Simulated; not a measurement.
# Zn6Se4, r2SCAN: a self-consistent calculation at fixed positions

Program: an electronic-structure code (development build), plane waves with its own PAW datasets. The cell is a known structure type with other elements put in, then strained and with its atoms displaced. It was generated, and needn't be a real material.

## Input

Lengths are in Å, energies in eV and positions fractional. Keys for the starting density, mixing and convergence are left out.

```yaml
crystal:
  lattice:
    - [6.934642, 0.025143, 0.010513]
    - [0.025143, 6.717008, 0.058473]
    - [0.006475, 0.036015, 4.025402]
  atoms:
    - { symbol: Zn, position: [0.002356, 0.988855, 0.974495] }
    - { symbol: Zn, position: [0.486253, 0.477938, 0.998978] }
    - { symbol: Zn, position: [0.349287, 0.879421, 0.22006] }
    - { symbol: Zn, position: [0.870931, 0.65691, 0.700361] }
    - { symbol: Zn, position: [0.626624, 0.127036, 0.276323] }
    - { symbol: Zn, position: [0.169682, 0.326192, 0.742198] }
    - { symbol: Se, position: [0.232181, 0.710572, 0.669302] }
    - { symbol: Se, position: [0.718239, 0.819714, 0.251678] }
    - { symbol: Se, position: [0.7974, 0.31802, 0.674451] }
    - { symbol: Se, position: [0.27116, 0.211477, 0.340233] }
kpoints:
  mp_grid: { grid: [3, 3, 5], shift: [0.0, 0.0, 0.0] }
magnetization:
  spin_polarized: false
scf:
  occupations: { method: fermi_dirac, width: 0.0432 }
  lower_state_search: "off"
hamiltonian:
  pseudopotentials: { kind: paw }
  xc: r2scan
basis:
  ecutwfc: 500
```

## Result

- Free energy: -41864.3711 eV per cell, -4186.4371 eV per atom (its zero depends on the PAW datasets)
- Energy extrapolated to zero smearing: -41864.3587 eV per cell
- Valence electrons: 136
- k-points at the start of the run: 23
- Spin: not polarised

Electrons near each atom are the smooth valence density's integral over a sphere (radii in Å: Zn 1.40, Se 1.40). The spheres may overlap, only waves up to 11 Å⁻¹ are summed, and the values aren't ionic charges.

| Atom | Electrons |
|---|---|
| Zn 1 | 11.26 |
| Zn 2 | 11.16 |
| Zn 3 | 11.57 |
| Zn 4 | 11.44 |
| Zn 5 | 11.58 |
| Zn 6 | 11.99 |
| Se 7 | 15.21 |
| Se 8 | 15.37 |
| Se 9 | 15.17 |
| Se 10 | 15.63 |

Long-wave Fourier components of the smooth valence density, as its integral over the cell times exp(-iG·r), in electrons:

| h k l | d, Å | Re | Im |
|---|---|---|---|
| 1 0 0 | 6.934 | -0.10 | -4.58 |
| 0 1 0 | 6.716 | 4.64 | -1.78 |
| 1 1 0 | 4.842 | -2.09 | 1.89 |
| 1 -1 0 | 4.807 | 4.87 | -1.62 |
| 0 0 1 | 4.025 | -3.01 | 0.45 |
| 1 0 1 | 3.486 | -0.74 | 32.9 |
| 0 1 1 | 3.480 | 5.04 | -29.5 |
| 1 0 -1 | 3.477 | -6.34 | -29.4 |
| 2 0 0 | 3.467 | -34.0 | 4.72 |
| 0 1 -1 | 3.426 | 2.91 | 39.4 |
| 0 2 0 | 3.358 | -26.6 | 9.64 |
| 1 1 1 | 3.118 | 20.9 | 21.3 |
| 1 -1 -1 | 3.102 | 18.3 | 15.1 |
| 2 1 0 | 3.090 | -10.1 | -5.97 |

This state isn't known to be the ground state.
